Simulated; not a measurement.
# Fe4As4S4, a composed functional: a self-consistent calculation at fixed positions

Program: an electronic-structure code (development build), plane waves with its own PAW datasets. The cell matches entry 9016639 of the Crystallography Open Database, at 0.976 times its volume per atom.

## Input

Lengths are in Å, energies in eV and positions fractional. Keys for the starting density, mixing and convergence are left out.

```yaml
crystal:
  lattice:
    - [5.71399, 0.0, 0.0]
    - [0.0, 5.637522, 0.0]
    - [-2.116949, 0.0, 5.313995]
  atoms:
    - { symbol: Fe, position: [0.28353, 0.99357, 0.29429] }
    - { symbol: Fe, position: [0.71647, 0.49357, 0.20571] }
    - { symbol: Fe, position: [0.71647, 0.00643, 0.70571] }
    - { symbol: Fe, position: [0.28353, 0.50643, 0.79429] }
    - { symbol: As, position: [0.14746, 0.13055, 0.86937] }
    - { symbol: As, position: [0.85254, 0.63055, 0.63063] }
    - { symbol: As, position: [0.85254, 0.86945, 0.13063] }
    - { symbol: As, position: [0.14746, 0.36945, 0.36937] }
    - { symbol: S, position: [0.6551, 0.1311, 0.3211] }
    - { symbol: S, position: [0.3449, 0.6311, 0.1789] }
    - { symbol: S, position: [0.3449, 0.8689, 0.6789] }
    - { symbol: S, position: [0.6551, 0.3689, 0.8211] }
kpoints:
  mp_grid: { grid: [4, 3, 4], shift: [0.5, 0.5, 0.0] }
magnetization:
  spin_polarized: false
scf:
  occupations: { method: fermi_dirac }
  lower_state_search: "off"
hamiltonian:
  pseudopotentials: { kind: paw }
  xc: { exchange: r2scan, correlation: pbe }
basis:
  ecutwfc: 500
```

## Result

- Free energy: -41025.8386 eV per cell, -3418.8199 eV per atom (its zero depends on the PAW datasets)
- Energy extrapolated to zero smearing: -41025.8318 eV per cell
- Valence electrons: 148
- k-points at the start of the run: 16
- Spin: not polarised

Electrons near each atom are the smooth valence density's integral over a sphere (radii in Å: Fe 1.40, As 1.40, S 1.32). The spheres may overlap, only waves up to 11 Å⁻¹ are summed, and the values aren't ionic charges.

| Atom | Electrons |
|---|---|
| Fe 1 | 16.53 |
| Fe 2 | 16.53 |
| Fe 3 | 16.53 |
| Fe 4 | 16.53 |
| As 5 | 14.30 |
| As 6 | 14.30 |
| As 7 | 14.30 |
| As 8 | 14.30 |
| S 9 | 5.67 |
| S 10 | 5.67 |
| S 11 | 5.67 |
| S 12 | 5.67 |

Long-wave Fourier components of the smooth valence density, as its integral over the cell times exp(-iG·r), in electrons:

| h k l | d, Å | Re | Im |
|---|---|---|---|
| 1 0 0 | 5.308 | 8.95 | 0.00 |
| 0 1 1 | 3.867 | 3.06 | 0.00 |
| 0 1 -1 | 3.867 | 3.06 | 0.00 |
| 1 1 0 | 3.865 | -16.3 | 0.00 |
| 1 -1 0 | 3.865 | 16.3 | 0.00 |
| 1 1 -1 | 3.624 | 40.5 | 0.00 |
| 1 -1 -1 | 3.624 | 40.5 | 0.00 |
| 1 0 -2 | 2.832 | -38.2 | 0.00 |
| 0 2 0 | 2.819 | 40.7 | 0.00 |
| 1 1 1 | 2.788 | -7.04 | 0.00 |
| 1 -1 1 | 2.788 | -7.04 | 0.00 |
| 0 0 2 | 2.657 | -44.0 | 0.00 |
| 2 0 0 | 2.654 | -52.3 | 0.00 |
| 1 1 -2 | 2.531 | -16.0 | 0.00 |

This state isn't known to be the ground state.
